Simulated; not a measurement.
# Sr2F2Cl2, PBE: a self-consistent calculation at fixed positions

Program: an electronic-structure code (development build), plane waves with its own PAW datasets. The cell is strained, with displaced atoms. It was generated, and needn't be a real material.

## Input

Lengths are in Å, energies in eV and positions fractional. Keys for the starting density, mixing and convergence are left out.

```yaml
crystal:
  lattice:
    - [4.122452, 0.034542, -0.062128]
    - [0.034542, 4.122278, 0.008226]
    - [-0.104772, 0.013873, 7.122766]
  atoms:
    - { symbol: Sr, position: [0.286666, 0.211177, 0.203689] }
    - { symbol: Sr, position: [0.688919, 0.772898, 0.827795] }
    - { symbol: F, position: [0.740451, 0.231384, 0.998676] }
    - { symbol: F, position: [0.236171, 0.772724, 0.956854] }
    - { symbol: Cl, position: [0.26798, 0.244261, 0.655409] }
    - { symbol: Cl, position: [0.766957, 0.754797, 0.339053] }
kpoints:
  mp_grid: { grid: [5, 5, 3], shift: [0.0, 0.5, 0.0] }
magnetization:
  spin_polarized: false
scf:
  occupations: { method: cold, width: 0.057 }
  lower_state_search: "off"
hamiltonian:
  pseudopotentials: { kind: paw }
  xc: pbe
basis:
  ecutwfc: 420
```

## Result

- Free energy: -10877.1938 eV per cell, -1812.8656 eV per atom (its zero depends on the PAW datasets)
- Energy extrapolated to zero smearing: -10877.1938 eV per cell
- Valence electrons: 48
- k-points at the start of the run: 38
- Spin: not polarised

Electrons near each atom are the smooth valence density's integral over a sphere (radii in Å: Sr 1.40, F 0.96, Cl 1.28). The spheres may overlap, only waves up to 11 Å⁻¹ are summed, and the values aren't ionic charges.

| Atom | Electrons |
|---|---|
| Sr 1 | 8.00 |
| Sr 2 | 8.23 |
| F 3 | 6.75 |
| F 4 | 6.77 |
| Cl 5 | 6.26 |
| Cl 6 | 6.25 |

Long-wave Fourier components of the smooth valence density, as its integral over the cell times exp(-iG·r), in electrons:

| h k l | d, Å | Re | Im |
|---|---|---|---|
| 0 0 1 | 7.120 | 12.7 | 1.24 |
| 0 1 0 | 4.122 | 4.39 | 0.11 |
| 1 0 0 | 4.121 | -3.68 | -0.24 |
| 1 0 -1 | 3.614 | -0.32 | 2.63 |
| 0 1 1 | 3.574 | -2.09 | 0.65 |
| 0 1 -1 | 3.561 | 6.34 | 1.32 |
| 0 0 2 | 3.560 | -0.19 | 4.61 |
| 1 0 1 | 3.521 | -1.99 | -0.03 |
| 1 1 0 | 2.939 | -4.96 | 0.26 |
| 1 -1 0 | 2.890 | 3.78 | -1.48 |
| 1 0 -2 | 2.735 | 10.1 | 1.65 |
| 1 1 -1 | 2.734 | 9.41 | -2.08 |
| 1 -1 -1 | 2.700 | -7.55 | 1.78 |
| 0 1 2 | 2.700 | -13.6 | 0.37 |

This state isn't known to be the ground state.
